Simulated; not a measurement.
# MgTl, r2SCAN: a self-consistent calculation at fixed positions

Program: an electronic-structure code (development build), plane waves with its own PAW datasets. The cell is a known structure type with other elements put in, at an estimated volume, with no exact symmetry. It was generated, and needn't be a real material.

## Input

Lengths are in Å, energies in eV and positions fractional. Keys for the starting density, mixing and convergence are left out.

```yaml
crystal:
  lattice:
    - [3.61807892, 0.00401993, 0.00463471]
    - [0.00401993, 3.61347978, -0.00473937]
    - [0.00463471, -0.00473937, 3.64744393]
  atoms:
    - { symbol: Mg, position: [0.014155, 0.996431, 0.014279] }
    - { symbol: Tl, position: [0.518135, 0.538964, 0.468332] }
kpoints:
  mp_grid: { grid: [5, 5, 5], shift: [0.5, 0.0, 0.5] }
magnetization:
  spin_polarized: false
scf:
  occupations: { method: fermi_dirac, width: 0.1153 }
  lower_state_search: "off"
hamiltonian:
  pseudopotentials: { kind: paw }
  xc: r2scan
basis:
  ecutwfc: 500
```

## Result

- Free energy: -13385.0382 eV per cell, -6692.5191 eV per atom (its zero depends on the PAW datasets)
- Energy extrapolated to zero smearing: -13385.0214 eV per cell
- Valence electrons: 23
- k-points at the start of the run: 63
- Spin: not polarised

Electrons near each atom are the smooth valence density's integral over a sphere (radii in Å: Mg 1.40, Tl 1.40). The spheres may overlap, only waves up to 11 Å⁻¹ are summed, and the values aren't ionic charges.

| Atom | Electrons |
|---|---|
| Mg 1 | 8.77 |
| Tl 2 | 11.39 |

Long-wave Fourier components of the smooth valence density, as its integral over the cell times exp(-iG·r), in electrons:

| h k l | d, Å | Re | Im |
|---|---|---|---|
| 0 0 1 | 3.647 | -0.57 | -2.35 |
| 1 0 0 | 3.618 | -0.65 | 0.27 |
| 0 1 0 | 3.614 | -0.45 | 2.20 |
| 1 0 1 | 2.572 | 12.1 | -0.69 |
| 0 1 -1 | 2.570 | 11.6 | -1.70 |
| 1 0 -1 | 2.565 | 11.9 | -1.73 |
| 0 1 1 | 2.564 | 12.2 | -0.70 |
| 1 1 0 | 2.560 | 11.8 | -2.42 |
| 1 -1 0 | 2.554 | 12.1 | 0.01 |
| 1 -1 1 | 2.096 | 1.90 | -2.53 |
| 1 1 -1 | 2.095 | 2.42 | 2.33 |
| 1 1 1 | 2.095 | 1.78 | -0.27 |
| 1 -1 -1 | 2.088 | 1.82 | 0.15 |
| 0 0 2 | 1.824 | 8.23 | 0.25 |

This state isn't known to be the ground state.
